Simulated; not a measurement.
# Yb4Bi2, r2SCAN: a self-consistent calculation at fixed positions

Program: an electronic-structure code (development build), plane waves with its own PAW datasets. The cell is a known structure type with other elements put in, then strained and with its atoms displaced. It was generated, and needn't be a real material.

## Input

Lengths are in Å, energies in eV and positions fractional. Keys for the starting density, mixing and convergence are left out.

```yaml
crystal:
  lattice:
    - [-0.061062, 4.666729, -0.007617]
    - [4.617111, -0.061062, -0.022294]
    - [2.317086, 2.316179, -8.153056]
  atoms:
    - { symbol: Yb, position: [0.488626, 0.927041, 0.00267] }
    - { symbol: Yb, position: [0.925885, 0.435205, 0.04451] }
    - { symbol: Yb, position: [0.328213, 0.263625, 0.34497] }
    - { symbol: Yb, position: [0.704923, 0.691985, 0.649105] }
    - { symbol: Bi, position: [0.08594, 0.128966, 0.722836] }
    - { symbol: Bi, position: [0.79551, 0.923051, 0.284953] }
kpoints:
  mp_grid: { grid: [4, 4, 3], shift: [0.0, 0.0, 0.5] }
magnetization:
  spin_polarized: false
scf:
  occupations: { method: fermi_dirac }
hamiltonian:
  pseudopotentials: { kind: paw }
  xc: r2scan
basis:
  ecutwfc: 500
```

## Result

- Free energy: -80048.5225 eV per cell, -13341.4204 eV per atom (its zero depends on the PAW datasets)
- Energy extrapolated to zero smearing: -80048.4024 eV per cell
- Valence electrons: 126
- k-points at the start of the run: 26
- Spin: not polarised

Electrons near each atom are the smooth valence density's integral over a sphere (radii in Å: Yb 1.40, Bi 1.40). The spheres may overlap, only waves up to 11 Å⁻¹ are summed, and the values aren't ionic charges.

| Atom | Electrons |
|---|---|
| Yb 1 | 22.11 |
| Yb 2 | 22.24 |
| Yb 3 | 22.14 |
| Yb 4 | 22.04 |
| Bi 5 | 13.10 |
| Bi 6 | 13.28 |

Long-wave Fourier components of the smooth valence density, as its integral over the cell times exp(-iG·r), in electrons:

| h k l | d, Å | Re | Im |
|---|---|---|---|
| 0 0 1 | 8.138 | 12.9 | -6.93 |
| 1 0 1 | 4.489 | -7.88 | 9.41 |
| 1 0 0 | 4.481 | -4.37 | 13.9 |
| 0 1 1 | 4.452 | -18.4 | -0.06 |
| 0 1 0 | 4.429 | 8.13 | -3.28 |
| 0 0 2 | 4.069 | 3.27 | -10.4 |
| 1 0 2 | 3.543 | 20.2 | -9.94 |
| 0 1 2 | 3.533 | 15.8 | 20.2 |
| 1 0 -1 | 3.531 | 14.4 | -0.25 |
| 0 1 -1 | 3.499 | 21.1 | 2.66 |
| 1 -1 0 | 3.325 | 14.7 | 5.99 |
| 1 1 1 | 3.239 | 19.8 | -13.1 |
| 1 -1 -1 | 3.083 | -51.6 | 0.42 |
| 1 -1 1 | 3.073 | -53.4 | 16.0 |

This state isn't known to be the ground state.
